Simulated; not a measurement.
# F6ReK2, PBE: a self-consistent calculation at fixed positions

Program: an electronic-structure code (development build), plane waves with its own PAW datasets. The cell matches entry 2106284 of the Crystallography Open Database, at 0.999 times its volume per atom.

## Input

Lengths are in Å, energies in eV and positions fractional. Keys for the starting density, mixing and convergence are left out.

```yaml
crystal:
  lattice:
    - [2.938642, 5.089874, 0.0]
    - [-2.938642, 5.089874, 0.0]
    - [0.0, 0.0, 4.609654]
  atoms:
    - { symbol: F, position: [0.1617, 0.6766, 0.7724] }
    - { symbol: F, position: [0.1617, 0.1617, 0.7724] }
    - { symbol: F, position: [0.6766, 0.1617, 0.7724] }
    - { symbol: F, position: [0.8383, 0.3234, 0.2276] }
    - { symbol: F, position: [0.3234, 0.8383, 0.2276] }
    - { symbol: F, position: [0.8383, 0.8383, 0.2276] }
    - { symbol: Re, position: [0.0, 0.0, 0.0] }
    - { symbol: K, position: [0.3333, 0.3334, 0.3007] }
    - { symbol: K, position: [0.6667, 0.6666, 0.6993] }
kpoints:
  mp_grid: { grid: [4, 4, 4], shift: [0.0, 0.0, 0.0] }
magnetization:
  spin_polarized: false
scf:
  occupations: { method: fermi_dirac }
  lower_state_search: "off"
hamiltonian:
  pseudopotentials: { kind: paw }
  xc: pbe
basis:
  ecutwfc: 420
```

## Result

- Free energy: -18798.5513 eV per cell, -2088.7279 eV per atom (its zero depends on the PAW datasets)
- Energy extrapolated to zero smearing: -18798.3539 eV per cell
- Valence electrons: 75
- k-points at the start of the run: 24
- Spin: not polarised

Electrons near each atom are the smooth valence density's integral over a sphere (radii in Å: F 0.96, Re 1.40, K 1.40). The spheres may overlap, only waves up to 11 Å⁻¹ are summed, and the values aren't ionic charges.

| Atom | Electrons |
|---|---|
| F 1 | 6.73 |
| F 2 | 6.73 |
| F 3 | 6.73 |
| F 4 | 6.73 |
| F 5 | 6.73 |
| F 6 | 6.73 |
| Re 7 | 14.25 |
| K 8 | 7.81 |
| K 9 | 7.81 |

Long-wave Fourier components of the smooth valence density, as its integral over the cell times exp(-iG·r), in electrons:

| h k l | d, Å | Re | Im |
|---|---|---|---|
| 0 1 0 | 5.090 | 12.5 | 0.00 |
| 1 0 0 | 5.090 | 12.5 | 0.00 |
| 1 1 0 | 5.090 | 12.5 | 0.00 |
| 0 0 1 | 4.610 | 12.2 | 0.00 |
| 0 1 1 | 3.417 | 11.8 | 0.00 |
| 0 1 -1 | 3.417 | 11.7 | 0.00 |
| 1 0 1 | 3.417 | 11.8 | 0.00 |
| 1 0 -1 | 3.417 | 11.7 | 0.00 |
| 1 1 1 | 3.417 | 11.7 | 0.00 |
| 1 1 -1 | 3.417 | 11.8 | 0.00 |
| 1 2 0 | 2.939 | 7.08 | 0.00 |
| 1 -1 0 | 2.939 | 7.08 | 0.00 |
| 2 1 0 | 2.939 | 7.08 | 0.00 |
| 0 2 0 | 2.545 | -12.3 | 0.00 |

This state isn't known to be the ground state.
